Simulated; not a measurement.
# Bi4Cu4S8, PBE: a self-consistent calculation at fixed positions

Program: an electronic-structure code (development build), plane waves with its own PAW datasets. The cell is strained, with displaced atoms. It was generated, and needn't be a real material.

## Input

Lengths are in Å, energies in eV and positions fractional. Keys for the starting density, mixing and convergence are left out.

```yaml
crystal:
  lattice:
    - [6.084643, -0.003034, 0.001841]
    - [-0.001927, 3.86972, -0.002193]
    - [0.004362, -0.008182, 14.438549]
  atoms:
    - { symbol: Bi, position: [0.221625, 0.222831, 0.06551] }
    - { symbol: Bi, position: [0.279183, 0.735318, 0.557627] }
    - { symbol: Bi, position: [0.723473, 0.230339, 0.423303] }
    - { symbol: Bi, position: [0.762456, 0.739158, 0.945578] }
    - { symbol: Cu, position: [0.218225, 0.297149, 0.832328] }
    - { symbol: Cu, position: [0.28424, 0.738673, 0.316757] }
    - { symbol: Cu, position: [0.791953, 0.289487, 0.673774] }
    - { symbol: Cu, position: [0.729681, 0.741308, 0.17025] }
    - { symbol: S, position: [0.852222, 0.247833, 0.834775] }
    - { symbol: S, position: [0.631749, 0.708747, 0.321934] }
    - { symbol: S, position: [0.393436, 0.266522, 0.656821] }
    - { symbol: S, position: [0.126614, 0.735566, 0.174326] }
    - { symbol: S, position: [0.641849, 0.22827, 0.0931] }
    - { symbol: S, position: [0.874381, 0.765178, 0.58417] }
    - { symbol: S, position: [0.125264, 0.213466, 0.387462] }
    - { symbol: S, position: [0.374346, 0.739215, 0.888433] }
kpoints:
  mp_grid: { grid: [3, 5, 2], shift: [0.5, 0.0, 0.5] }
magnetization:
  spin_polarized: false
scf:
  occupations: { method: fermi_dirac }
  lower_state_search: "off"
hamiltonian:
  pseudopotentials: { kind: paw }
  xc: pbe
basis:
  ecutwfc: 420
```

## Result

- Free energy: -83306.0029 eV per cell, -5206.6252 eV per atom (its zero depends on the PAW datasets)
- Energy extrapolated to zero smearing: -83305.9922 eV per cell
- Valence electrons: 184
- k-points at the start of the run: 15
- Spin: not polarised

Electrons near each atom are the smooth valence density's integral over a sphere (radii in Å: Bi 1.40, Cu 1.40, S 1.32). The spheres may overlap, only waves up to 11 Å⁻¹ are summed, and the values aren't ionic charges.

| Atom | Electrons |
|---|---|
| Bi 1 | 12.77 |
| Bi 2 | 12.84 |
| Bi 3 | 12.87 |
| Bi 4 | 12.83 |
| Cu 5 | 18.70 |
| Cu 6 | 18.86 |
| Cu 7 | 18.51 |
| Cu 8 | 18.73 |
| S 9 | 5.47 |
| S 10 | 5.66 |
| S 11 | 5.41 |
| S 12 | 5.45 |
| S 13 | 5.44 |
| S 14 | 5.39 |
| S 15 | 5.38 |
| S 16 | 5.46 |

Long-wave Fourier components of the smooth valence density, as the integral over the cell of the density times exp(-iG·r), in electrons:

| h k l | d, Å | Re | Im |
|---|---|---|---|
| 0 0 1 | 14.438 | 2.24 | -3.97 |
| 0 0 2 | 7.219 | -9.57 | 0.33 |
| 1 0 0 | 6.085 | 0.54 | 1.50 |
| 1 0 1 | 5.608 | 2.64 | 10.9 |
| 1 0 -1 | 5.606 | 2.50 | -9.54 |
| 0 0 3 | 4.813 | 1.15 | 4.20 |
| 1 0 2 | 4.654 | 23.5 | -0.86 |
| 1 0 -2 | 4.651 | -24.8 | 3.42 |
| 0 1 0 | 3.870 | -9.49 | 1.27 |
| 1 0 3 | 3.776 | 1.63 | 1.95 |
| 1 0 -3 | 3.774 | -11.3 | 7.81 |
| 0 1 -1 | 3.739 | -44.4 | 7.63 |
| 0 1 1 | 3.737 | 44.4 | -7.10 |
| 0 0 4 | 3.610 | -38.5 | -4.72 |

This state isn't known to be the ground state.
